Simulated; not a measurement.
# NaO2Cu, HSE06: a self-consistent calculation at fixed positions

Program: an electronic-structure code (development build), plane waves with its own PAW datasets. The cell is strained, with displaced atoms. It was generated, and needn't be a real material.

## Input

Lengths are in Å, energies in eV and positions fractional. Keys for the starting density, mixing and convergence are left out.

```yaml
crystal:
  lattice:
    - [-0.059906, 2.733764, -0.050728]
    - [3.124332, -1.436125, -0.039656]
    - [0.025008, 1.464876, -5.153289]
  atoms:
    - { symbol: Na, position: [0.511602, 0.508501, 0.499545], spin: 0.0 }
    - { symbol: O, position: [0.347407, 0.885567, 0.215762], spin: 0.0 }
    - { symbol: O, position: [0.678625, 0.114582, 0.772024], spin: 0.0 }
    - { symbol: Cu, position: [0.008414, 0.006623, 0.982624], spin: 1.0 }
kpoints:
  mp_grid: { grid: [5, 4, 2], shift: [0, 0, 0] }
magnetization:
  spin_polarized: true
scf:
  occupations: { method: cold, width: 0.0423 }
hamiltonian:
  pseudopotentials: { kind: paw }
  xc: hse06
basis:
  ecutwfc: 420
```

## Result

The hybrid ran on the mesh above. Its free energy and density were then corrected to a 7×6×4 mesh, by adding the change that a PBE run showed between the two meshes.

- Free energy: -9243.6469 eV per cell, -2310.9117 eV per atom (its zero depends on the PAW datasets)
- Valence electrons: 40
- k-points at the start of the run: 22
- Spin: collinear, with every site's spin moment under 0.01 μB

Electrons near each atom are the smooth valence density's integral over a sphere (radii in Å: Na 1.40, O 0.95, Cu 1.40). The spheres may overlap, only waves up to 11 Å⁻¹ are summed, and the values aren't ionic charges.

| Atom | Electrons |
|---|---|
| Na 1 | 8.56 |
| O 2 | 5.70 |
| O 3 | 5.78 |
| Cu 4 | 20.17 |

Long-wave Fourier components of the smooth valence density, as its integral over the cell times exp(-iG·r), in electrons:

| h k l | d, Å | Re | Im |
|---|---|---|---|
| 0 0 1 | 5.123 | 10.9 | 1.88 |
| 0 1 0 | 3.091 | 14.6 | -0.26 |
| 0 1 1 | 2.686 | 26.4 | 0.86 |
| 0 1 -1 | 2.609 | 15.3 | -2.21 |
| 0 0 2 | 2.561 | 11.7 | 2.34 |
| 1 -1 1 | 2.479 | 3.18 | 1.52 |
| 1 -1 0 | 2.453 | 11.8 | 0.35 |
| 1 0 1 | 2.416 | 11.8 | 0.61 |
| 1 0 0 | 2.364 | 3.03 | 0.09 |
| 1 -1 2 | 2.061 | 21.9 | 2.29 |
| 1 0 2 | 2.042 | 7.09 | 2.24 |
| 1 -1 -1 | 2.017 | 6.89 | -1.35 |
| 0 1 2 | 2.005 | 2.93 | 2.05 |
| 1 0 -1 | 1.950 | 20.7 | -2.74 |

This state isn't known to be the ground state.
